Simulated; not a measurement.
# AsLu, PBE: a self-consistent calculation at fixed positions

Program: an electronic-structure code (development build), plane waves with its own PAW datasets. The cell is a known structure type with other elements put in, at an estimated volume. It was generated, and needn't be a real material.

## Input

Lengths are in Å, energies in eV and positions fractional. Keys for the starting density, mixing and convergence are left out.

```yaml
crystal:
  lattice:
    - [0.0, 2.875033, 2.875033]
    - [2.875033, 0.0, 2.875033]
    - [2.875033, 2.875033, 0.0]
  atoms:
    - { symbol: As, position: [0.5, 0.5, 0.5] }
    - { symbol: Lu, position: [0.0, 0.0, 0.0] }
kpoints:
  mp_grid: { grid: [5, 5, 5], shift: [0.0, 0.0, 0.0] }
magnetization:
  spin_polarized: false
scf:
  occupations: { method: fermi_dirac }
  lower_state_search: "off"
hamiltonian:
  pseudopotentials: { kind: paw }
  xc: pbe
basis:
  ecutwfc: 420
```

## Result

- Free energy: -19591.4111 eV per cell, -9795.7055 eV per atom (its zero depends on the PAW datasets)
- Energy extrapolated to zero smearing: -19591.4055 eV per cell
- Valence electrons: 40
- k-points at the start of the run: 10
- Spin: not polarised

Electrons near each atom are the smooth valence density's integral over a sphere (radii in Å: As 1.40, Lu 1.40). The spheres may overlap, only waves up to 11 Å⁻¹ are summed, and the values aren't ionic charges.

| Atom | Electrons |
|---|---|
| As 1 | 14.25 |
| Lu 2 | 22.80 |

Long-wave Fourier components of the smooth valence density, as its integral over the cell times exp(-iG·r), in electrons:

| h k l | d, Å | Re | Im |
|---|---|---|---|
| 0 0 1 | 3.320 | 7.32 | 0.00 |
| 0 1 0 | 3.320 | 7.32 | 0.00 |
| 1 0 0 | 3.320 | 7.32 | 0.00 |
| 1 1 1 | 3.320 | 7.32 | 0.00 |
| 0 1 1 | 2.875 | 26.5 | 0.00 |
| 1 0 1 | 2.875 | 26.5 | 0.00 |
| 1 1 0 | 2.875 | 26.5 | 0.00 |
| 1 2 1 | 2.033 | 20.0 | 0.00 |
| 2 1 1 | 2.033 | 20.0 | 0.00 |
| 0 1 -1 | 2.033 | 20.0 | 0.00 |
| 1 0 -1 | 2.033 | 20.0 | 0.00 |
| 1 1 2 | 2.033 | 20.0 | 0.00 |
| 1 -1 0 | 2.033 | 20.0 | 0.00 |
| 0 1 2 | 1.734 | 4.63 | 0.00 |

This state isn't known to be the ground state.
